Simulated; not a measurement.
# ErSi2, PBE: a self-consistent calculation at fixed positions

Program: an electronic-structure code (development build), plane waves with its own PAW datasets. The cell is a known structure type with other elements put in, then strained and with its atoms displaced. It was generated, and needn't be a real material.

## Input

Lengths are in Å, energies in eV and positions fractional. Keys for the starting density, mixing and convergence are left out.

```yaml
crystal:
  lattice:
    - [1.859973, 3.243593, 0.087174]
    - [-1.96459, 3.303994, 0.078137]
    - [0.010098, 0.106653, 4.114263]
  atoms:
    - { symbol: Er, position: [0.99345, 0.008311, 0.041986] }
    - { symbol: Si, position: [0.360641, 0.280991, 0.532166] }
    - { symbol: Si, position: [0.691929, 0.683255, 0.478416] }
kpoints:
  mp_grid: { grid: [6, 5, 5], shift: [0.0, 0.0, 0.0] }
magnetization:
  spin_polarized: false
scf:
  occupations: { method: fermi_dirac }
  lower_state_search: "off"
hamiltonian:
  pseudopotentials: { kind: paw }
  xc: pbe
basis:
  ecutwfc: 420
```

## Result

- Free energy: -13358.4462 eV per cell, -4452.8154 eV per atom (its zero depends on the PAW datasets)
- Energy extrapolated to zero smearing: -13358.2146 eV per cell
- Valence electrons: 30
- k-points at the start of the run: 76
- Spin: not polarised

Electrons near each atom are the smooth valence density's integral over a sphere (radii in Å: Er 1.40, Si 1.40). The spheres may overlap, only waves up to 11 Å⁻¹ are summed, and the values aren't ionic charges.

| Atom | Electrons |
|---|---|
| Er 1 | 20.20 |
| Si 2 | 4.01 |
| Si 3 | 4.03 |

Long-wave Fourier components of the smooth valence density, as its integral over the cell times exp(-iG·r), in electrons:

| h k l | d, Å | Re | Im |
|---|---|---|---|
| 0 0 1 | 4.110 | 12.6 | -4.39 |
| 0 1 0 | 3.347 | 14.7 | -0.92 |
| 1 1 0 | 3.269 | 13.4 | -0.06 |
| 1 0 0 | 3.255 | 13.9 | 0.88 |
| 1 1 1 | 2.625 | 13.5 | -3.67 |
| 0 1 1 | 2.623 | 13.1 | -4.07 |
| 1 0 1 | 2.591 | 13.6 | -3.07 |
| 0 1 -1 | 2.569 | 12.8 | 2.75 |
| 1 0 -1 | 2.515 | 12.5 | 3.78 |
| 1 1 -1 | 2.497 | 13.2 | 3.15 |
| 0 0 2 | 2.055 | 9.26 | -5.28 |
| 1 2 0 | 1.920 | 9.62 | -0.63 |
| 1 -1 0 | 1.911 | 9.51 | 0.95 |
| 2 1 0 | 1.868 | 9.24 | 0.32 |

This state isn't known to be the ground state.
